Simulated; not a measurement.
# Nb8, r2SCAN: a self-consistent calculation at fixed positions

Program: an electronic-structure code (development build), plane waves with its own PAW datasets. The cell is strained, with displaced atoms. It was generated, and needn't be a real material.

## Input

Lengths are in Å, energies in eV and positions fractional. Keys for the starting density, mixing and convergence are left out.

```yaml
crystal:
  lattice:
    - [-1.680824, 1.749473, 5.133214]
    - [5.099977, -1.659132, 1.700126]
    - [1.733086, 5.140886, 1.764336]
  atoms:
    - { symbol: Nb, position: [0.998897, 0.993027, 0.998589] }
    - { symbol: Nb, position: [0.526875, 0.996659, 0.480685] }
    - { symbol: Nb, position: [0.724508, 0.475294, 0.271058] }
    - { symbol: Nb, position: [0.242463, 0.477542, 0.752584] }
    - { symbol: Nb, position: [0.126718, 0.256255, 0.38355] }
    - { symbol: Nb, position: [0.592472, 0.244396, 0.873351] }
    - { symbol: Nb, position: [0.411, 0.747791, 0.1083] }
    - { symbol: Nb, position: [0.859811, 0.74465, 0.664696] }
kpoints:
  mp_grid: { grid: [4, 3, 4], shift: [0.0, 0.0, 0.5] }
magnetization:
  spin_polarized: false
scf:
  occupations: { method: fermi_dirac, width: 0.1306 }
  lower_state_search: "off"
hamiltonian:
  pseudopotentials: { kind: paw }
  xc: r2scan
basis:
  ecutwfc: 500
```

## Result

- Free energy: -36508.0909 eV per cell, -4563.5114 eV per atom (its zero depends on the PAW datasets)
- Energy extrapolated to zero smearing: -36507.7681 eV per cell
- Valence electrons: 104
- k-points at the start of the run: 24
- Spin: not polarised

Electrons near each atom are the smooth valence density's integral over a sphere (radii in Å: Nb 1.40). The spheres may overlap, only waves up to 11 Å⁻¹ are summed, and the values aren't ionic charges.

| Atom | Electrons |
|---|---|
| Nb 1 | 11.27 |
| Nb 2 | 11.34 |
| Nb 3 | 11.31 |
| Nb 4 | 11.36 |
| Nb 5 | 11.26 |
| Nb 6 | 11.33 |
| Nb 7 | 11.36 |
| Nb 8 | 11.35 |

Long-wave Fourier components of the smooth valence density, as its integral over the cell times exp(-iG·r), in electrons:

| h k l | d, Å | Re | Im |
|---|---|---|---|
| 0 1 0 | 5.531 | -0.33 | -2.44 |
| 0 0 1 | 4.976 | 1.15 | 1.78 |
| 1 0 0 | 4.961 | -4.54 | 2.42 |
| 1 0 1 | 4.875 | 0.43 | 1.55 |
| 0 1 1 | 4.040 | -0.13 | 2.34 |
| 1 -1 0 | 4.010 | 4.09 | 2.26 |
| 1 1 1 | 3.674 | -2.86 | -2.91 |
| 1 -1 1 | 3.640 | 4.02 | 1.12 |
| 1 1 0 | 3.441 | -2.68 | 1.46 |
| 0 1 -1 | 3.432 | 2.93 | 3.50 |
| 1 0 -1 | 2.887 | -1.44 | -3.56 |
| 1 0 2 | 2.836 | -1.20 | -3.05 |
| 2 0 1 | 2.828 | 2.23 | 2.40 |
| 1 -1 -1 | 2.777 | 0.41 | -3.07 |

This state isn't known to be the ground state.
